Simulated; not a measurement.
# Ru6Mo2, r2SCAN: a self-consistent calculation at fixed positions

Program: an electronic-structure code (development build), plane waves with its own PAW datasets. The cell is a known structure type with other elements put in, then strained and with its atoms displaced. It was generated, and needn't be a real material.

## Input

Lengths are in Å, energies in eV and positions fractional. Keys for the starting density, mixing and convergence are left out.

```yaml
crystal:
  lattice:
    - [5.235605, 0.002749, -0.002293]
    - [0.002295, 4.42923, -0.010619]
    - [-0.002014, -0.011172, 4.608661]
  atoms:
    - { symbol: Ru, position: [0.253031, 0.992885, 0.155159] }
    - { symbol: Ru, position: [0.758073, 0.993417, 0.158337] }
    - { symbol: Ru, position: [0.759017, 0.499601, 0.837073] }
    - { symbol: Ru, position: [0.255265, 0.501866, 0.854166] }
    - { symbol: Ru, position: [0.991898, 0.499655, 0.340622] }
    - { symbol: Ru, position: [0.497042, 0.985847, 0.659813] }
    - { symbol: Mo, position: [0.016529, 0.989281, 0.661416] }
    - { symbol: Mo, position: [0.496999, 0.503898, 0.341612] }
kpoints:
  mp_grid: { grid: [4, 4, 4], shift: [0.0, 0.0, 0.0] }
magnetization:
  spin_polarized: false
scf:
  occupations: { method: methfessel_paxton, width: 0.048 }
  lower_state_search: "off"
hamiltonian:
  pseudopotentials: { kind: paw }
  xc: r2scan
basis:
  ecutwfc: 500
```

## Result

- Free energy: -45278.8745 eV per cell, -5659.8593 eV per atom (its zero depends on the PAW datasets)
- Energy extrapolated to zero smearing: -45278.8748 eV per cell
- Valence electrons: 124
- k-points at the start of the run: 36
- Spin: not polarised

Electrons near each atom are the smooth valence density's integral over a sphere (radii in Å: Ru 1.40, Mo 1.40). The spheres may overlap, only waves up to 11 Å⁻¹ are summed, and the values aren't ionic charges.

| Atom | Electrons |
|---|---|
| Ru 1 | 15.66 |
| Ru 2 | 15.57 |
| Ru 3 | 15.59 |
| Ru 4 | 15.64 |
| Ru 5 | 15.63 |
| Ru 6 | 15.62 |
| Mo 7 | 13.09 |
| Mo 8 | 13.06 |

Long-wave Fourier components of the smooth valence density, as its integral over the cell times exp(-iG·r), in electrons:

| h k l | d, Å | Re | Im |
|---|---|---|---|
| 1 0 0 | 5.236 | 0.67 | -0.99 |
| 0 0 1 | 4.609 | 3.34 | -0.11 |
| 0 1 0 | 4.429 | -0.09 | 3.26 |
| 1 0 -1 | 3.461 | -0.31 | 2.69 |
| 1 0 1 | 3.458 | 1.18 | -4.22 |
| 1 1 0 | 3.383 | -3.69 | -2.09 |
| 1 -1 0 | 3.380 | -4.23 | -0.89 |
| 0 1 -1 | 3.201 | 0.37 | 2.45 |
| 0 1 1 | 3.186 | -0.49 | -3.12 |
| 1 1 -1 | 2.733 | 0.99 | 1.84 |
| 1 -1 1 | 2.729 | 3.06 | 0.48 |
| 1 1 1 | 2.722 | 3.40 | 1.31 |
| 1 -1 -1 | 2.721 | 1.09 | 1.52 |
| 2 0 0 | 2.618 | -3.67 | 2.75 |

This state isn't known to be the ground state.
